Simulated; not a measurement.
# Mn2F4, HSE06: a self-consistent calculation at fixed positions

Program: an electronic-structure code (development build), plane waves with its own PAW datasets. The cell is a known structure type with other elements put in, at an estimated volume. It was generated, and needn't be a real material.

## Input

Lengths are in Å, energies in eV and positions fractional. Keys for the starting density, mixing and convergence are left out.

```yaml
crystal:
  lattice:
    - [4.46832, 0.0, 0.0]
    - [0.0, 4.46832, 0.0]
    - [0.0, 0.0, 2.949884]
  atoms:
    - { symbol: Mn, position: [0.0, 0.0, 0.0], spin: 4.5 }
    - { symbol: Mn, position: [0.5, 0.5, 0.5], spin: 4.5 }
    - { symbol: F, position: [0.303, 0.303, 0.0] }
    - { symbol: F, position: [0.197, 0.803, 0.5] }
    - { symbol: F, position: [0.697, 0.697, 0.0] }
    - { symbol: F, position: [0.803, 0.197, 0.5] }
kpoints:
  mp_grid: { grid: [4, 4, 6], shift: [0, 0, 0] }
magnetization:
  spin_polarized: true
scf:
  occupations: { method: fermi_dirac }
hamiltonian:
  pseudopotentials: { kind: paw }
  xc: hse06
basis:
  ecutwfc: 420
```

## Result

- Free energy: -11031.8659 eV per cell, -1838.6443 eV per atom (its zero depends on the PAW datasets)
- Energy extrapolated to zero smearing: -11031.8659 eV per cell
- Valence electrons: 58
- k-points at the start of the run: 24
- Spin: collinear
- Total spin moment of the cell: about 0.0 μB

Electrons near each atom are the smooth valence density's integral over a sphere (radii in Å: Mn 1.40, F 0.96). The spheres may overlap, only waves up to 11 Å⁻¹ are summed, and the values aren't ionic charges. The spin moments are the program's own, from other spheres that don't overlap.

| Atom | Electrons | Spin moment, μB |
|---|---|---|
| Mn 1 | 15.39 | -4.00 |
| Mn 2 | 15.39 | 4.00 |
| F 3 | 6.91 | 0.04 |
| F 4 | 6.91 | -0.04 |
| F 5 | 6.91 | 0.04 |
| F 6 | 6.91 | -0.04 |

Long-wave Fourier components of the smooth valence density, as its integral over the cell times exp(-iG·r), in electrons:

| h k l | d, Å | Re | Im |
|---|---|---|---|
| 1 1 0 | 3.160 | 23.8 | 0.00 |
| 1 -1 0 | 3.160 | 23.8 | 0.00 |
| 0 1 1 | 2.462 | 12.0 | 0.00 |
| 0 1 -1 | 2.462 | 12.0 | 0.00 |
| 1 0 1 | 2.462 | 12.0 | 0.00 |
| 1 0 -1 | 2.462 | 12.0 | 0.00 |
| 0 2 0 | 2.234 | 2.88 | 0.00 |
| 2 0 0 | 2.234 | 2.88 | 0.00 |
| 1 1 1 | 2.156 | -15.6 | 0.00 |
| 1 1 -1 | 2.156 | -15.6 | 0.00 |
| 1 -1 1 | 2.156 | 15.6 | 0.00 |
| 1 -1 -1 | 2.156 | 15.6 | 0.00 |
| 1 2 0 | 1.998 | 9.44 | 0.00 |
| 1 -2 0 | 1.998 | -9.44 | 0.00 |

This state isn't known to be the ground state.
